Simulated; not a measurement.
# CdRb2Te2O6, PBE: a self-consistent calculation at fixed positions

Program: an electronic-structure code (development build), plane waves with its own PAW datasets. The cell is a known structure type with other elements put in, then strained and with its atoms displaced. It was generated, and needn't be a real material.

## Input

Lengths are in Å, energies in eV and positions fractional. Keys for the starting density, mixing and convergence are left out.

```yaml
crystal:
  lattice:
    - [6.064041, 0.060478, 0.002276]
    - [-2.979645, 5.098539, -0.042913]
    - [-3.011967, 1.624356, 6.725374]
  atoms:
    - { symbol: Cd, position: [0.003419, 0.007703, 0.999802] }
    - { symbol: Rb, position: [0.802642, 0.188059, 0.411638] }
    - { symbol: Rb, position: [0.203071, 0.804995, 0.592142] }
    - { symbol: Te, position: [0.628492, 0.377728, 0.881408] }
    - { symbol: Te, position: [0.372798, 0.629768, 0.120891] }
    - { symbol: O, position: [0.742762, 0.257146, 0.773256] }
    - { symbol: O, position: [0.7486, 0.720802, 0.774927] }
    - { symbol: O, position: [0.27968, 0.257013, 0.767418] }
    - { symbol: O, position: [0.258532, 0.740698, 0.227721] }
    - { symbol: O, position: [0.716163, 0.740442, 0.226846] }
    - { symbol: O, position: [0.256116, 0.27996, 0.23068] }
kpoints:
  mp_grid: { grid: [4, 4, 3], shift: [0.5, 0.5, 0.5] }
magnetization:
  spin_polarized: false
scf:
  occupations: { method: fermi_dirac }
  lower_state_search: "off"
hamiltonian:
  pseudopotentials: { kind: paw }
  xc: pbe
basis:
  ecutwfc: 420
```

## Result

- Free energy: -32150.9179 eV per cell, -2922.8107 eV per atom (its zero depends on the PAW datasets)
- Energy extrapolated to zero smearing: -32150.9179 eV per cell
- Valence electrons: 106
- k-points at the start of the run: 24
- Spin: not polarised

Electrons near each atom are the smooth valence density's integral over a sphere (radii in Å: Cd 1.40, Rb 1.40, Te 1.40, O 0.95). The spheres may overlap, only waves up to 11 Å⁻¹ are summed, and the values aren't ionic charges.

| Atom | Electrons |
|---|---|
| Cd 1 | 18.50 |
| Rb 2 | 7.46 |
| Rb 3 | 7.46 |
| Te 4 | 15.69 |
| Te 5 | 15.86 |
| O 6 | 5.81 |
| O 7 | 5.81 |
| O 8 | 5.75 |
| O 9 | 5.87 |
| O 10 | 5.78 |
| O 11 | 5.77 |

Long-wave Fourier components of the smooth valence density, as its integral over the cell times exp(-iG·r), in electrons:

| h k l | d, Å | Re | Im |
|---|---|---|---|
| 0 0 1 | 6.740 | 30.6 | 0.02 |
| 1 0 0 | 5.087 | 0.45 | -0.40 |
| 1 -1 -1 | 5.001 | 0.30 | -0.10 |
| 0 1 0 | 4.990 | 0.72 | -0.32 |
| 1 0 -1 | 4.685 | 17.0 | -0.25 |
| 1 -1 0 | 4.623 | 16.8 | 0.85 |
| 0 1 1 | 4.543 | 16.2 | -0.31 |
| 1 0 1 | 3.633 | -14.0 | 0.55 |
| 0 1 -1 | 3.629 | -14.6 | -0.18 |
| 1 -1 -2 | 3.599 | -14.2 | -0.34 |
| 0 0 2 | 3.370 | -8.00 | -0.03 |
| 1 0 -2 | 3.219 | 41.2 | -0.08 |
| 1 -1 1 | 3.200 | 40.5 | 0.07 |
| 0 1 2 | 3.150 | 40.2 | -0.97 |

This state isn't known to be the ground state.
